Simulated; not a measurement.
# Na3F3O3Mo, B3LYP: a self-consistent calculation at fixed positions

Program: an electronic-structure code (development build), plane waves with its own PAW datasets. The cell matches entry 1532726 of the Crystallography Open Database, at 0.976 times its volume per atom.

## Input

Lengths are in Å, energies in eV and positions fractional. Keys for the starting density, mixing and convergence are left out.

```yaml
crystal:
  lattice:
    - [0.0, -3.187694, 4.585902]
    - [2.693482, -1.70486, -4.585902]
    - [5.790253, 0.0, 0.0]
  atoms:
    - { symbol: Na, position: [0.2275, 0.455, 0.3175] }
    - { symbol: F, position: [0.8246, 0.9566, 0.6908] }
    - { symbol: F, position: [0.3526, 0.1772, 0.6908] }
    - { symbol: F, position: [0.132, 0.4846, 0.6908] }
    - { symbol: O, position: [0.2542, 0.1548, 0.1533] }
    - { symbol: O, position: [0.6919, 0.9461, 0.1533] }
    - { symbol: O, position: [0.9006, 0.5925, 0.1533] }
    - { symbol: Mo, position: [0.0, 0.0, 0.0] }
    - { symbol: Na, position: [0.7349, 0.4698, 0.7953] }
    - { symbol: Na, position: [0.51, 0.02, 0.47] }
kpoints:
  mp_grid: { grid: [3, 3, 2], shift: [0, 0, 0] }
magnetization:
  spin_polarized: false
scf:
  occupations: { method: methfessel_paxton, width: 0.0471 }
hamiltonian:
  pseudopotentials: { kind: paw }
  xc: b3lyp
basis:
  ecutwfc: 420
```

## Result

The hybrid ran on the mesh above. Its free energy and density were then corrected to a 4×5×4 mesh, by adding the change that a BLYP run showed between the two meshes.

- Free energy: -13587.1114 eV per cell, -1358.7111 eV per atom (its zero depends on the PAW datasets)
- Valence electrons: 80
- k-points at the start of the run: 10
- Spin: not polarised

Electrons near each atom are the smooth valence density's integral over a sphere (radii in Å: Na 1.40, F 0.96, O 0.95, Mo 1.40). The spheres may overlap, only waves up to 11 Å⁻¹ are summed, and the values aren't ionic charges.

| Atom | Electrons |
|---|---|
| Na 1 | 8.42 |
| F 2 | 6.78 |
| F 3 | 6.78 |
| F 4 | 6.78 |
| O 5 | 5.78 |
| O 6 | 5.78 |
| O 7 | 5.78 |
| Mo 8 | 14.13 |
| Na 9 | 8.39 |
| Na 10 | 8.45 |

Long-wave Fourier components of the smooth valence density, as its integral over the cell times exp(-iG·r), in electrons:

| h k l | d, Å | Re | Im |
|---|---|---|---|
| 0 0 1 | 4.809 | 4.11 | 3.46 |
| 1 0 0 | 4.586 | 8.54 | -0.80 |
| 0 1 1 | 4.586 | 8.54 | 0.80 |
| 1 -1 0 | 4.586 | 8.54 | 0.80 |
| 1 0 1 | 4.017 | 8.41 | 8.58 |
| 1 -1 -1 | 4.017 | 8.41 | -8.58 |
| 0 1 0 | 4.017 | 8.41 | -8.58 |
| 0 1 2 | 2.892 | 20.1 | -5.93 |
| 1 0 -1 | 2.892 | 20.1 | 5.93 |
| 1 -1 1 | 2.892 | 20.1 | -5.93 |
| 1 1 1 | 2.792 | 14.6 | -1.93 |
| 1 -2 -1 | 2.792 | 14.6 | -1.93 |
| 2 -1 0 | 2.792 | 14.6 | 1.93 |
| 1 0 2 | 2.478 | -1.33 | -4.48 |

This state isn't known to be the ground state.
